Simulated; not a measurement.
# Be2Rb2F8CdO, PBEsol: a self-consistent calculation at fixed positions

Program: an electronic-structure code (development build), plane waves with its own PAW datasets. The cell is a crystal's, with a point defect. It was generated, and needn't be a real material.

## Input

Lengths are in Å, energies in eV and positions fractional. Keys for the starting density, mixing and convergence are left out.

```yaml
crystal:
  lattice:
    - [5.563858, -0.054183, 0.030102]
    - [-2.828854, 4.722552, -0.021392]
    - [-2.759863, 1.58307, 6.899986]
  atoms:
    - { symbol: Be, position: [0.399276, 0.589106, 0.224267] }
    - { symbol: Be, position: [0.598311, 0.408036, 0.780928] }
    - { symbol: Rb, position: [0.206599, 0.806657, 0.613808] }
    - { symbol: Rb, position: [0.780919, 0.201303, 0.378233] }
    - { symbol: F, position: [0.333362, 0.672066, 0.99305] }
    - { symbol: F, position: [0.668844, 0.327983, 0.009063] }
    - { symbol: Cd, position: [0.001048, 0.009579, 0.99629] }
    - { symbol: F, position: [0.280633, 0.730426, 0.295494] }
    - { symbol: F, position: [0.27332, 0.25444, 0.286534] }
    - { symbol: F, position: [0.741468, 0.720322, 0.290653] }
    - { symbol: F, position: [0.706749, 0.265025, 0.700519] }
    - { symbol: F, position: [0.259812, 0.270712, 0.709209] }
    - { symbol: F, position: [0.727458, 0.737406, 0.708938] }
    - { symbol: O, position: [0.14149, 0.423177, 0.05479] }
kpoints:
  mp_grid: { grid: [4, 4, 3], shift: [0.5, 0.5, 0.5] }
magnetization:
  spin_polarized: false
scf:
  occupations: { method: fermi_dirac }
  lower_state_search: "off"
hamiltonian:
  pseudopotentials: { kind: paw }
  xc: pbesol
basis:
  ecutwfc: 420
```

## Result

- Free energy: -21767.5741 eV per cell, -1554.8267 eV per atom (its zero depends on the PAW datasets)
- Energy extrapolated to zero smearing: -21767.5531 eV per cell
- Valence electrons: 104
- k-points at the start of the run: 24
- Spin: not polarised

Electrons near each atom are the smooth valence density's integral over a sphere (radii in Å: Be 1.31, Rb 1.40, F 0.96, Cd 1.40, O 0.95). The spheres may overlap, only waves up to 11 Å⁻¹ are summed, and the values aren't ionic charges.

| Atom | Electrons |
|---|---|
| Be 1 | 6.16 |
| Be 2 | 5.68 |
| Rb 3 | 7.52 |
| Rb 4 | 7.52 |
| F 5 | 7.09 |
| F 6 | 6.73 |
| Cd 7 | 18.37 |
| F 8 | 6.74 |
| F 9 | 6.82 |
| F 10 | 6.72 |
| F 11 | 6.74 |
| F 12 | 6.73 |
| F 13 | 6.74 |
| O 14 | 6.13 |

Long-wave Fourier components of the smooth valence density, as its integral over the cell times exp(-iG·r), in electrons:

| h k l | d, Å | Re | Im |
|---|---|---|---|
| 0 0 1 | 6.917 | 15.5 | -1.98 |
| 1 -1 -1 | 4.691 | 4.59 | 5.03 |
| 1 0 0 | 4.634 | 9.21 | -3.92 |
| 0 1 0 | 4.582 | 3.99 | -4.04 |
| 1 -1 0 | 4.395 | 12.2 | 4.01 |
| 1 0 -1 | 4.302 | 17.9 | -2.83 |
| 0 1 1 | 4.273 | 7.61 | -1.32 |
| 1 -1 -2 | 3.515 | -0.83 | 3.80 |
| 1 0 1 | 3.515 | 5.34 | -4.26 |
| 0 1 -1 | 3.485 | -0.60 | -5.46 |
| 0 0 2 | 3.458 | -1.14 | -2.94 |
| 1 -1 1 | 3.164 | 17.0 | 6.56 |
| 1 0 -2 | 3.112 | 19.7 | -1.41 |
| 0 1 2 | 3.106 | 9.43 | 0.74 |

This state isn't known to be the ground state.
